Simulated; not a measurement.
# Si4Ir4Ho4, a composed functional: a self-consistent calculation at fixed positions

Program: an electronic-structure code (development build), plane waves with its own PAW datasets. The cell is strained, with displaced atoms. It was generated, and needn't be a real material.

## Input

Lengths are in Å, energies in eV and positions fractional. Keys for the starting density, mixing and convergence are left out.

```yaml
crystal:
  lattice:
    - [6.8317, -0.000748, 0.011495]
    - [-0.000461, 4.199591, 0.003259]
    - [0.012637, 0.00581, 7.474347]
  atoms:
    - { symbol: Si, position: [0.272041, 0.276873, 0.390002] }
    - { symbol: Si, position: [0.209812, 0.703045, 0.8646] }
    - { symbol: Si, position: [0.776782, 0.32109, 0.096975] }
    - { symbol: Si, position: [0.761063, 0.759893, 0.577119] }
    - { symbol: Ir, position: [0.153976, 0.239069, 0.065041] }
    - { symbol: Ir, position: [0.361307, 0.790303, 0.579908] }
    - { symbol: Ir, position: [0.643164, 0.244044, 0.433251] }
    - { symbol: Ir, position: [0.819914, 0.768768, 0.926651] }
    - { symbol: Ho, position: [0.978615, 0.253011, 0.688111] }
    - { symbol: Ho, position: [0.484225, 0.789521, 0.168504] }
    - { symbol: Ho, position: [0.453873, 0.20382, 0.840319] }
    - { symbol: Ho, position: [0.016388, 0.721552, 0.291864] }
kpoints:
  mp_grid: { grid: [3, 4, 3], shift: [0.5, 0.0, 0.5] }
magnetization:
  spin_polarized: false
scf:
  occupations: { method: fermi_dirac }
  lower_state_search: standard
hamiltonian:
  pseudopotentials: { kind: paw }
  xc: { exchange: r2scan, correlation: pbesol }
basis:
  ecutwfc: 500
```

## Result

- Free energy: -95778.4087 eV per cell, -7981.5341 eV per atom (its zero depends on the PAW datasets)
- Energy extrapolated to zero smearing: -95777.7099 eV per cell
- Valence electrons: 168
- k-points at the start of the run: 19
- Spin: not polarised

Electrons near each atom are the smooth valence density's integral over a sphere (radii in Å: Si 1.40, Ir 1.40, Ho 1.40). The spheres may overlap, only waves up to 11 Å⁻¹ are summed, and the values aren't ionic charges.

| Atom | Electrons |
|---|---|
| Si 1 | 3.62 |
| Si 2 | 3.80 |
| Si 3 | 3.73 |
| Si 4 | 3.67 |
| Ir 5 | 16.21 |
| Ir 6 | 16.07 |
| Ir 7 | 16.04 |
| Ir 8 | 16.15 |
| Ho 9 | 19.08 |
| Ho 10 | 19.03 |
| Ho 11 | 19.19 |
| Ho 12 | 19.10 |

Long-wave Fourier components of the smooth valence density, as its integral over the cell times exp(-iG·r), in electrons:

| h k l | d, Å | Re | Im |
|---|---|---|---|
| 0 0 1 | 7.474 | 7.24 | 0.61 |
| 1 0 0 | 6.832 | -2.45 | -5.11 |
| 1 0 1 | 5.051 | -0.67 | -4.21 |
| 1 0 -1 | 5.034 | 1.83 | -3.22 |
| 0 1 0 | 4.200 | 9.78 | -0.37 |
| 0 0 2 | 3.737 | -7.28 | -2.28 |
| 0 1 1 | 3.664 | 32.7 | 6.01 |
| 0 1 -1 | 3.659 | -26.4 | -3.29 |
| 1 -1 0 | 3.578 | -10.4 | -0.48 |
| 1 1 0 | 3.577 | -13.9 | -4.62 |
| 2 0 0 | 3.416 | 33.7 | 10.6 |
| 1 0 2 | 3.283 | -28.5 | 1.43 |
| 1 0 -2 | 3.274 | 7.63 | 7.84 |
| 1 1 1 | 3.231 | -25.0 | -2.05 |

This state isn't known to be the ground state.
